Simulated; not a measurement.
# Gd2Fe2F6, PBE: a self-consistent calculation at fixed positions

Program: an electronic-structure code (development build), plane waves with its own PAW datasets. The cell is a known structure type with other elements put in, then strained and with its atoms displaced. It was generated, and needn't be a real material.

## Input

Lengths are in Å, energies in eV and positions fractional. Keys for the starting density, mixing and convergence are left out.

```yaml
crystal:
  lattice:
    - [3.273418, -0.026335, 0.028068]
    - [1.679551, -5.288304, -0.05279]
    - [-0.066722, -0.097646, -7.77671]
  atoms:
    - { symbol: Gd, position: [0.762265, 0.495625, 0.748979] }
    - { symbol: Gd, position: [0.207328, 0.487164, 0.263955] }
    - { symbol: Fe, position: [0.993271, 0.029955, 0.021298] }
    - { symbol: Fe, position: [0.040597, 0.950786, 0.51958] }
    - { symbol: F, position: [0.074298, 0.832724, 0.72228] }
    - { symbol: F, position: [0.967093, 0.184429, 0.243973] }
    - { symbol: F, position: [0.556195, 0.738572, 0.068398] }
    - { symbol: F, position: [0.386326, 0.300778, 0.578146] }
    - { symbol: F, position: [0.294419, 0.301887, 0.924924] }
    - { symbol: F, position: [0.655255, 0.74555, 0.447454] }
kpoints:
  mp_grid: { grid: [6, 4, 3], shift: [0.0, 0.5, 0.0] }
magnetization:
  spin_polarized: false
scf:
  occupations: { method: fermi_dirac }
  lower_state_search: "off"
hamiltonian:
  pseudopotentials: { kind: paw }
  xc: pbe
basis:
  ecutwfc: 420
```

## Result

- Free energy: -32462.7886 eV per cell, -3246.2789 eV per atom (its zero depends on the PAW datasets)
- Energy extrapolated to zero smearing: -32461.7645 eV per cell
- Valence electrons: 110
- k-points at the start of the run: 36
- Spin: not polarised

Electrons near each atom are the smooth valence density's integral over a sphere (radii in Å: Gd 1.40, Fe 1.40, F 0.96). The spheres may overlap, only waves up to 11 Å⁻¹ are summed, and the values aren't ionic charges.

| Atom | Electrons |
|---|---|
| Gd 1 | 16.00 |
| Gd 2 | 16.02 |
| Fe 3 | 15.49 |
| Fe 4 | 16.29 |
| F 5 | 6.83 |
| F 6 | 6.77 |
| F 7 | 6.68 |
| F 8 | 6.71 |
| F 9 | 6.73 |
| F 10 | 6.73 |

Long-wave Fourier components of the smooth valence density, as its integral over the cell times exp(-iG·r), in electrons:

| h k l | d, Å | Re | Im |
|---|---|---|---|
| 0 0 1 | 7.774 | -2.64 | 1.06 |
| 0 1 0 | 5.273 | -0.81 | 0.40 |
| 0 1 1 | 4.417 | -1.46 | -9.23 |
| 0 1 -1 | 4.313 | 3.32 | -6.52 |
| 0 0 2 | 3.887 | 3.69 | -8.09 |
| 0 1 2 | 3.168 | 39.3 | -3.48 |
| 1 1 0 | 3.140 | 14.2 | -3.45 |
| 1 0 0 | 3.111 | 23.1 | -5.97 |
| 0 1 -2 | 3.091 | 33.9 | 13.4 |
| 1 1 -1 | 2.921 | -5.49 | -10.4 |
| 1 0 -1 | 2.913 | 10.2 | 2.77 |
| 1 1 1 | 2.902 | 5.74 | -3.87 |
| 1 0 1 | 2.865 | -10.0 | -1.50 |
| 0 2 0 | 2.637 | 13.2 | 9.98 |

This state isn't known to be the ground state.
